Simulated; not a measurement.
# B2PrIr3, PBE: a self-consistent calculation at fixed positions

Program: an electronic-structure code (development build), plane waves with its own PAW datasets. The cell is a known structure type with other elements put in, then strained and with its atoms displaced. It was generated, and needn't be a real material.

## Input

Lengths are in Å, energies in eV and positions fractional. Keys for the starting density, mixing and convergence are left out.

```yaml
crystal:
  lattice:
    - [5.653282, -0.048911, -0.005069]
    - [-2.868999, 4.83138, -0.051091]
    - [-0.00292, -0.035665, 3.235365]
  atoms:
    - { symbol: B, position: [0.327345, 0.659222, 0.007708] }
    - { symbol: B, position: [0.667107, 0.349824, 0.99995] }
    - { symbol: Pr, position: [0.999433, 0.998543, 0.012448] }
    - { symbol: Ir, position: [0.512255, 0.006741, 0.516668] }
    - { symbol: Ir, position: [0.491787, 0.486104, 0.509977] }
    - { symbol: Ir, position: [0.016421, 0.504163, 0.496725] }
kpoints:
  mp_grid: { grid: [4, 4, 6], shift: [0.0, 0.0, 0.0] }
magnetization:
  spin_polarized: false
scf:
  occupations: { method: fermi_dirac }
  lower_state_search: "off"
hamiltonian:
  pseudopotentials: { kind: paw }
  xc: pbe
basis:
  ecutwfc: 420
```

## Result

- Free energy: -43055.5019 eV per cell, -7175.9170 eV per atom (its zero depends on the PAW datasets)
- Energy extrapolated to zero smearing: -43055.2972 eV per cell
- Valence electrons: 70
- k-points at the start of the run: 52
- Spin: not polarised

Electrons near each atom are the smooth valence density's integral over a sphere (radii in Å: B 1.15, Pr 1.40, Ir 1.40). The spheres may overlap, only waves up to 11 Å⁻¹ are summed, and the values aren't ionic charges.

| Atom | Electrons |
|---|---|
| B 1 | 2.94 |
| B 2 | 2.91 |
| Pr 3 | 10.44 |
| Ir 4 | 16.08 |
| Ir 5 | 16.14 |
| Ir 6 | 16.15 |

Long-wave Fourier components of the smooth valence density, as the integral over the cell of the density times exp(-iG·r), in electrons:

| h k l | d, Å | Re | Im |
|---|---|---|---|
| 1 -1 0 | 4.910 | -6.55 | 0.91 |
| 1 0 0 | 4.836 | -6.72 | -1.08 |
| 0 1 0 | 4.806 | -6.99 | -1.27 |
| 0 0 1 | 3.235 | -22.7 | 1.01 |
| 2 -1 0 | 2.826 | -1.99 | 0.69 |
| 1 -2 0 | 2.808 | -2.04 | 0.74 |
| 1 1 0 | 2.767 | -2.06 | 3.60 |
| 1 -1 1 | 2.713 | 12.6 | -1.29 |
| 0 1 -1 | 2.712 | 12.2 | 0.78 |
| 1 0 -1 | 2.705 | 12.6 | 2.73 |
| 1 -1 -1 | 2.689 | 12.4 | -0.21 |
| 1 0 1 | 2.673 | 12.1 | -1.32 |
| 0 1 1 | 2.656 | 12.2 | 1.20 |
| 2 -2 0 | 2.455 | 26.3 | -2.49 |

This state isn't known to be the ground state. Spin polarisation was switched off, and a magnetic state may lie much lower.
